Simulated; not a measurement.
# Ni2O2, PBE +U: a self-consistent calculation at fixed positions

Program: an electronic-structure code (development build), plane waves with its own PAW datasets. The cell is a known structure type with other elements put in, at an estimated volume. It was generated, and needn't be a real material.

## Input

Lengths are in Å, energies in eV and positions fractional. Keys for the starting density, mixing and convergence are left out.

```yaml
crystal:
  lattice:
    - [2.05435733, 2.05435733, 0.0]
    - [-2.05435733, 2.05435733, 0.0]
    - [0.0, 0.0, 4.10871467]
  atoms:
    - { symbol: Ni, position: [0.0, 0.0, 0.0], spin: 2.0 }
    - { symbol: Ni, position: [0.5, 0.5, 0.5], spin: 2.0 }
    - { symbol: O, position: [0.0, 0.0, 0.5] }
    - { symbol: O, position: [0.5, 0.5, 0.0] }
kpoints:
  mp_grid: { grid: [6, 6, 5], shift: [0.5, 0.5, 0.0] }
magnetization:
  spin_polarized: true
scf:
  occupations: { method: gaussian, width: 0.0441 }
hamiltonian:
  pseudopotentials: { kind: paw }
  xc: pbe
  hubbard:
    projectors: all-electron-ortho-atomic
    sites: [{ species: Ni, l: d, u_eff: 5.08 }]
basis:
  ecutwfc: 420
```

## Result

- Free energy: -12809.4400 eV per cell, -3202.3600 eV per atom (its zero depends on the PAW datasets)
- Energy extrapolated to zero smearing: -12809.4400 eV per cell
- Valence electrons: 48
- k-points at the start of the run: 18
- Spin: collinear
- Total spin moment of the cell: about 4.0 μB

Electrons near each atom are the smooth valence density's integral over a sphere (radii in Å: Ni 1.38, O 0.95). The spheres may overlap, only waves up to 11 Å⁻¹ are summed, and the values aren't ionic charges. The spin moments are the program's own, from other spheres that don't overlap.

| Atom | Electrons | Spin moment, μB |
|---|---|---|
| Ni 1 | 17.82 | 1.69 |
| Ni 2 | 17.82 | 1.69 |
| O 3 | 5.75 | 0.24 |
| O 4 | 5.75 | 0.24 |

Long-wave Fourier components of the smooth valence density, as its integral over the cell times exp(-iG·r), in electrons:

| h k l | d, Å | Re | Im |
|---|---|---|---|
| 0 1 1 | 2.372 | 16.3 | 0.00 |
| 0 1 -1 | 2.372 | 16.3 | 0.00 |
| 1 0 1 | 2.372 | 16.3 | 0.00 |
| 1 0 -1 | 2.372 | 16.3 | 0.00 |
| 0 0 2 | 2.054 | 27.7 | 0.00 |
| 1 1 0 | 2.054 | 27.7 | 0.00 |
| 1 -1 0 | 2.054 | 27.7 | 0.00 |
| 1 1 2 | 1.453 | 18.5 | 0.00 |
| 1 1 -2 | 1.453 | 18.5 | 0.00 |
| 1 -1 2 | 1.453 | 18.5 | 0.00 |
| 1 -1 -2 | 1.453 | 18.5 | 0.00 |
| 0 2 0 | 1.453 | 18.5 | 0.00 |
| 2 0 0 | 1.453 | 18.5 | 0.00 |
| 0 1 3 | 1.239 | 9.75 | 0.00 |

This state isn't known to be the ground state.
